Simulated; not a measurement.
# Dy4Ge4Re2, r2SCAN: a self-consistent calculation at fixed positions

Program: an electronic-structure code (development build), plane waves with its own PAW datasets. The cell is a known structure type with other elements put in, then strained and with its atoms displaced. It was generated, and needn't be a real material.

## Input

Lengths are in Å, energies in eV and positions fractional. Keys for the starting density, mixing and convergence are left out.

```yaml
crystal:
  lattice:
    - [7.136437, -0.075111, -0.152596]
    - [-0.075111, 6.99174, -0.008338]
    - [-0.093288, -0.005097, 4.364899]
  atoms:
    - { symbol: Dy, position: [0.17277, 0.644195, 0.489641] }
    - { symbol: Dy, position: [0.310978, 0.16978, 0.509495] }
    - { symbol: Dy, position: [0.850261, 0.346466, 0.519416] }
    - { symbol: Dy, position: [0.617649, 0.821289, 0.514542] }
    - { symbol: Ge, position: [0.644936, 0.121224, 0.020466] }
    - { symbol: Ge, position: [0.880825, 0.651594, 0.979283] }
    - { symbol: Ge, position: [0.410832, 0.828281, 0.968418] }
    - { symbol: Ge, position: [0.130424, 0.368101, 0.008976] }
    - { symbol: Re, position: [0.010269, 0.975094, 0.067865] }
    - { symbol: Re, position: [0.477324, 0.506215, 0.02406] }
kpoints:
  mp_grid: { grid: [3, 3, 4], shift: [0.0, 0.0, 0.0] }
magnetization:
  spin_polarized: false
scf:
  occupations: { method: fermi_dirac }
  lower_state_search: standard
hamiltonian:
  pseudopotentials: { kind: paw }
  xc: r2scan
basis:
  ecutwfc: 500
```

## Result

- Free energy: -81428.8146 eV per cell, -8142.8815 eV per atom (its zero depends on the PAW datasets)
- Energy extrapolated to zero smearing: -81428.2476 eV per cell
- Valence electrons: 166
- k-points at the start of the run: 19
- Spin: not polarised

Electrons near each atom are the smooth valence density's integral over a sphere (radii in Å: Dy 1.40, Ge 1.40, Re 1.40). The spheres may overlap, only waves up to 11 Å⁻¹ are summed, and the values aren't ionic charges.

| Atom | Electrons |
|---|---|
| Dy 1 | 17.92 |
| Dy 2 | 17.82 |
| Dy 3 | 17.86 |
| Dy 4 | 17.98 |
| Ge 5 | 13.03 |
| Ge 6 | 13.18 |
| Ge 7 | 13.50 |
| Ge 8 | 13.26 |
| Re 9 | 13.34 |
| Re 10 | 13.50 |

Long-wave Fourier components of the smooth valence density, as its integral over the cell times exp(-iG·r), in electrons:

| h k l | d, Å | Re | Im |
|---|---|---|---|
| 1 0 0 | 7.130 | -1.50 | -6.08 |
| 0 1 0 | 6.990 | -5.79 | 5.95 |
| 1 -1 0 | 5.046 | -13.9 | 13.8 |
| 1 1 0 | 4.939 | -17.3 | -4.01 |
| 0 0 1 | 4.362 | 4.82 | -1.42 |
| 1 0 -1 | 3.794 | 1.82 | 8.89 |
| 0 1 -1 | 3.706 | 4.18 | 7.07 |
| 0 1 1 | 3.696 | 0.21 | 2.22 |
| 1 0 1 | 3.652 | -2.19 | 1.38 |
| 2 0 0 | 3.565 | -0.08 | -1.74 |
| 0 2 0 | 3.495 | -15.4 | -0.43 |
| 1 -1 -1 | 3.347 | 14.6 | 6.67 |
| 1 1 -1 | 3.322 | 8.11 | 18.4 |
| 1 -1 1 | 3.255 | 14.3 | -3.89 |

This state isn't known to be the ground state.
